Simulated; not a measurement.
# Fe2O2, PBE +U: a self-consistent calculation at fixed positions

Program: an electronic-structure code (development build), plane waves with its own PAW datasets. The cell is a known structure type with other elements put in, at an estimated volume. It was generated, and needn't be a real material.

## Input

Lengths are in Å, energies in eV and positions fractional. Keys for the starting density, mixing and convergence are left out.

```yaml
crystal:
  lattice:
    - [4.4356819, 2.21784095, 2.21784095]
    - [2.21784095, 4.4356819, 2.21784095]
    - [2.21784095, 2.21784095, 4.4356819]
  symmetry: { detect: false, time_reversal: true }
  atoms:
    - { symbol: Fe, position: [0.0, 0.0, 0.0], spin: 4.0 }
    - { symbol: Fe, position: [0.5, 0.5, 0.5], spin: -4.0 }
    - { symbol: O, position: [0.25, 0.25, 0.25] }
    - { symbol: O, position: [0.75, 0.75, 0.75] }
kpoints:
  mp_grid: { grid: [7, 7, 7], shift: [0.5, 0.5, 0.5] }
magnetization:
  spin_polarized: true
scf:
  occupations: { method: fermi_dirac }
hamiltonian:
  pseudopotentials: { kind: paw }
  xc: pbe
  hubbard:
    projectors: all-electron-ortho-atomic
    sites: [{ species: Fe, l: d, u_eff: 5.3 }]
basis:
  ecutwfc: 420
```

## Result

- Free energy: -10091.7418 eV per cell, -2522.9355 eV per atom (its zero depends on the PAW datasets)
- Energy extrapolated to zero smearing: -10091.7418 eV per cell
- Valence electrons: 44
- k-points at the start of the run: 172
- Spin: collinear
- Total spin moment of the cell: about 0.0 μB

Electrons near each atom are the smooth valence density's integral over a sphere (radii in Å: Fe 1.40, O 0.95). The spheres may overlap, only waves up to 11 Å⁻¹ are summed, and the values aren't ionic charges. The spin moments are the program's own, from other spheres that don't overlap.

| Atom | Electrons | Spin moment, μB |
|---|---|---|
| Fe 1 | 15.23 | 3.50 |
| Fe 2 | 15.23 | -3.50 |
| O 3 | 5.67 | 0.00 |
| O 4 | 5.67 | 0.00 |

Long-wave Fourier components of the smooth valence density, as its integral over the cell times exp(-iG·r), in electrons:

| h k l | d, Å | Re | Im |
|---|---|---|---|
| 2 2 2 | 2.561 | 12.7 | 0.00 |
| 0 1 1 | 2.561 | 12.6 | 0.00 |
| 1 0 1 | 2.561 | 12.6 | 0.00 |
| 1 1 0 | 2.561 | 12.5 | 0.00 |
| 1 2 1 | 2.218 | 25.4 | 0.00 |
| 2 1 1 | 2.218 | 25.4 | 0.00 |
| 1 1 2 | 2.218 | 25.4 | 0.00 |
| 1 2 2 | 2.035 | 0.21 | 0.00 |
| 2 1 2 | 2.035 | -0.21 | 0.00 |
| 2 3 2 | 1.707 | 0.26 | 0.00 |
| 3 2 2 | 1.707 | -0.26 | 0.00 |
| 2 3 3 | 1.568 | 17.0 | 0.00 |
| 3 2 3 | 1.568 | 17.0 | 0.00 |
| 3 3 2 | 1.568 | 16.7 | 0.00 |

This state isn't known to be the ground state.
